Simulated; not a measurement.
# BrYO4Bi2B, PBE: a self-consistent calculation at fixed positions

Program: an electronic-structure code (development build), plane waves with its own PAW datasets. The cell is a crystal's, with a point defect. It was generated, and needn't be a real material.

## Input

Lengths are in Å, energies in eV and positions fractional. Keys for the starting density, mixing and convergence are left out.

```yaml
crystal:
  lattice:
    - [3.978575, 0.012585, 0.021067]
    - [0.012585, 3.970615, 0.002343]
    - [0.049803, 0.00554, 9.206915]
  atoms:
    - { symbol: Br, position: [0.021306, 0.053239, 0.514958] }
    - { symbol: "Y", position: [0.995747, 0.006113, 0.972993] }
    - { symbol: O, position: [0.473164, 0.007245, 0.844347] }
    - { symbol: O, position: [0.971589, 0.454165, 0.841303] }
    - { symbol: O, position: [0.502059, 0.99268, 0.173495] }
    - { symbol: O, position: [0.005234, 0.507409, 0.142333] }
    - { symbol: Bi, position: [0.466311, 0.52506, 0.745462] }
    - { symbol: Bi, position: [0.477728, 0.503901, 0.273116] }
    - { symbol: B, position: [0.165699, 0.995472, 0.698894] }
kpoints:
  mp_grid: { grid: [5, 5, 2], shift: [0.0, 0.0, 0.5] }
magnetization:
  spin_polarized: false
scf:
  occupations: { method: fermi_dirac }
  lower_state_search: "off"
hamiltonian:
  pseudopotentials: { kind: paw }
  xc: pbe
basis:
  ecutwfc: 420
```

## Result

- Free energy: -33847.5479 eV per cell, -3760.8387 eV per atom (its zero depends on the PAW datasets)
- Energy extrapolated to zero smearing: -33847.4877 eV per cell
- Valence electrons: 75
- k-points at the start of the run: 25
- Spin: not polarised

Electrons near each atom are the smooth valence density's integral over a sphere (radii in Å: Br 1.40, Y 1.40, O 0.95, Bi 1.40, B 1.15). The spheres may overlap, only waves up to 11 Å⁻¹ are summed, and the values aren't ionic charges.

| Atom | Electrons |
|---|---|
| Br 1 | 6.34 |
| Y 2 | 8.97 |
| O 3 | 5.78 |
| O 4 | 5.74 |
| O 5 | 5.65 |
| O 6 | 5.61 |
| Bi 7 | 13.13 |
| Bi 8 | 12.75 |
| B 9 | 3.13 |

Long-wave Fourier components of the smooth valence density, as its integral over the cell times exp(-iG·r), in electrons:

| h k l | d, Å | Re | Im |
|---|---|---|---|
| 0 0 1 | 9.207 | 13.0 | 5.01 |
| 0 0 2 | 4.603 | -19.9 | 2.95 |
| 1 0 0 | 3.978 | -7.54 | -5.55 |
| 0 1 0 | 3.971 | -6.92 | -0.90 |
| 1 0 1 | 3.666 | 6.82 | 4.30 |
| 0 1 1 | 3.647 | 3.81 | 2.83 |
| 0 1 -1 | 3.644 | 2.80 | -2.37 |
| 1 0 -1 | 3.638 | 2.81 | -1.57 |
| 0 0 3 | 3.069 | -10.5 | 2.02 |
| 1 0 2 | 3.026 | 23.1 | 1.57 |
| 0 1 2 | 3.008 | 22.0 | -2.73 |
| 0 1 -2 | 3.005 | 18.4 | -1.74 |
| 1 0 -2 | 2.994 | 24.3 | 5.06 |
| 1 1 0 | 2.819 | 5.77 | -3.15 |

This state isn't known to be the ground state.
